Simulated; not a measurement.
# LuNi, PBEsol: a self-consistent calculation at fixed positions

Program: an electronic-structure code (development build), plane waves with its own PAW datasets. The cell is a known structure type with other elements put in, then strained and with its atoms displaced. It was generated, and needn't be a real material.

## Input

Lengths are in Å, energies in eV and positions fractional. Keys for the starting density, mixing and convergence are left out.

```yaml
crystal:
  lattice:
    - [3.560954, -0.019148, -0.006499]
    - [-0.019148, 3.494115, 0.002422]
    - [-0.006499, 0.002422, 3.543594]
  atoms:
    - { symbol: Lu, position: [0.015674, 0.98304, 0.009374] }
    - { symbol: Ni, position: [0.489369, 0.473101, 0.494408] }
kpoints:
  mp_grid: { grid: [5, 5, 5], shift: [0.5, 0.5, 0.5] }
magnetization:
  spin_polarized: false
scf:
  occupations: { method: fermi_dirac }
  lower_state_search: "off"
hamiltonian:
  pseudopotentials: { kind: paw }
  xc: pbesol
basis:
  ecutwfc: 420
```

## Result

- Free energy: -20416.8200 eV per cell, -10208.4100 eV per atom (its zero depends on the PAW datasets)
- Energy extrapolated to zero smearing: -20416.8143 eV per cell
- Valence electrons: 43
- k-points at the start of the run: 63
- Spin: not polarised

Electrons near each atom are the smooth valence density's integral over a sphere (radii in Å: Lu 1.40, Ni 1.38). The spheres may overlap, only waves up to 11 Å⁻¹ are summed, and the values aren't ionic charges.

| Atom | Electrons |
|---|---|
| Lu 1 | 22.78 |
| Ni 2 | 17.34 |

Long-wave Fourier components of the smooth valence density, as its integral over the cell times exp(-iG·r), in electrons:

| h k l | d, Å | Re | Im |
|---|---|---|---|
| 1 0 0 | 3.561 | 3.99 | -2.84 |
| 0 0 1 | 3.544 | 4.01 | -1.63 |
| 0 1 0 | 3.494 | 4.10 | -0.48 |
| 1 0 -1 | 2.516 | 27.6 | -0.21 |
| 1 -1 0 | 2.507 | 27.2 | -4.35 |
| 1 0 1 | 2.507 | 27.3 | -1.13 |
| 0 1 1 | 2.490 | 27.1 | 3.21 |
| 0 1 -1 | 2.486 | 27.1 | 4.13 |
| 1 1 0 | 2.481 | 27.0 | 2.98 |
| 1 -1 -1 | 2.050 | 2.27 | -0.43 |
| 1 -1 1 | 2.043 | 1.87 | -2.65 |
| 1 1 -1 | 2.034 | 2.45 | -1.24 |
| 1 1 1 | 2.031 | 2.63 | -3.47 |
| 2 0 0 | 1.780 | 20.2 | -0.88 |

This state isn't known to be the ground state.
